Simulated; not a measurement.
# EuCa3, PBE: a self-consistent calculation at fixed positions

Program: an electronic-structure code (development build), plane waves with its own PAW datasets. The cell is a crystal's, with a point defect. It was generated, and needn't be a real material.

## Input

Lengths are in Å, energies in eV and positions fractional. Keys for the starting density, mixing and convergence are left out.

```yaml
crystal:
  lattice:
    - [-2.670716, 5.381524, 2.67979]
    - [2.689894, -2.681699, 5.360633]
    - [2.683889, 2.693018, 0.008662]
  atoms:
    - { symbol: Eu, position: [0.07352, 0.069904, 0.88604] }
    - { symbol: Ca, position: [0.975187, 0.492017, 0.606683] }
    - { symbol: Ca, position: [0.525709, 0.720492, 0.711417] }
    - { symbol: Ca, position: [0.504044, 0.203054, 0.268973] }
kpoints:
  mp_grid: { grid: [3, 3, 5], shift: [0.0, 0.0, 0.5] }
magnetization:
  spin_polarized: false
scf:
  occupations: { method: fermi_dirac }
  lower_state_search: "off"
hamiltonian:
  pseudopotentials: { kind: paw }
  xc: pbe
basis:
  ecutwfc: 420
```

## Result

- Free energy: -14209.4160 eV per cell, -3552.3540 eV per atom (its zero depends on the PAW datasets)
- Energy extrapolated to zero smearing: -14208.9072 eV per cell
- Valence electrons: 47
- k-points at the start of the run: 23
- Spin: not polarised

Electrons near each atom are the smooth valence density's integral over a sphere (radii in Å: Eu 1.40, Ca 1.40). The spheres may overlap, only waves up to 11 Å⁻¹ are summed, and the values aren't ionic charges.

| Atom | Electrons |
|---|---|
| Eu 1 | 14.76 |
| Ca 2 | 8.41 |
| Ca 3 | 8.35 |
| Ca 4 | 8.45 |

Long-wave Fourier components of the smooth valence density, as its integral over the cell times exp(-iG·r), in electrons:

| h k l | d, Å | Re | Im |
|---|---|---|---|
| 0 1 0 | 6.467 | 5.68 | -6.50 |
| 1 0 0 | 6.190 | 4.56 | -3.62 |
| 1 -1 0 | 4.926 | 5.84 | -1.19 |
| 1 1 0 | 4.124 | -1.03 | -11.1 |
| 1 0 1 | 3.640 | 6.60 | 5.88 |
| 0 0 1 | 3.629 | 1.05 | 11.0 |
| 1 -1 1 | 3.241 | 1.63 | 6.49 |
| 0 1 1 | 3.241 | 3.48 | -4.03 |
| 0 2 0 | 3.234 | 1.96 | -12.6 |
| 1 1 1 | 3.107 | 25.9 | -2.01 |
| 1 -2 0 | 3.099 | 24.1 | -1.85 |
| 2 0 0 | 3.095 | 22.3 | -8.18 |
| 0 1 -1 | 3.094 | 19.0 | -3.32 |
| 2 -1 0 | 3.005 | 2.38 | -5.56 |

This state isn't known to be the ground state.
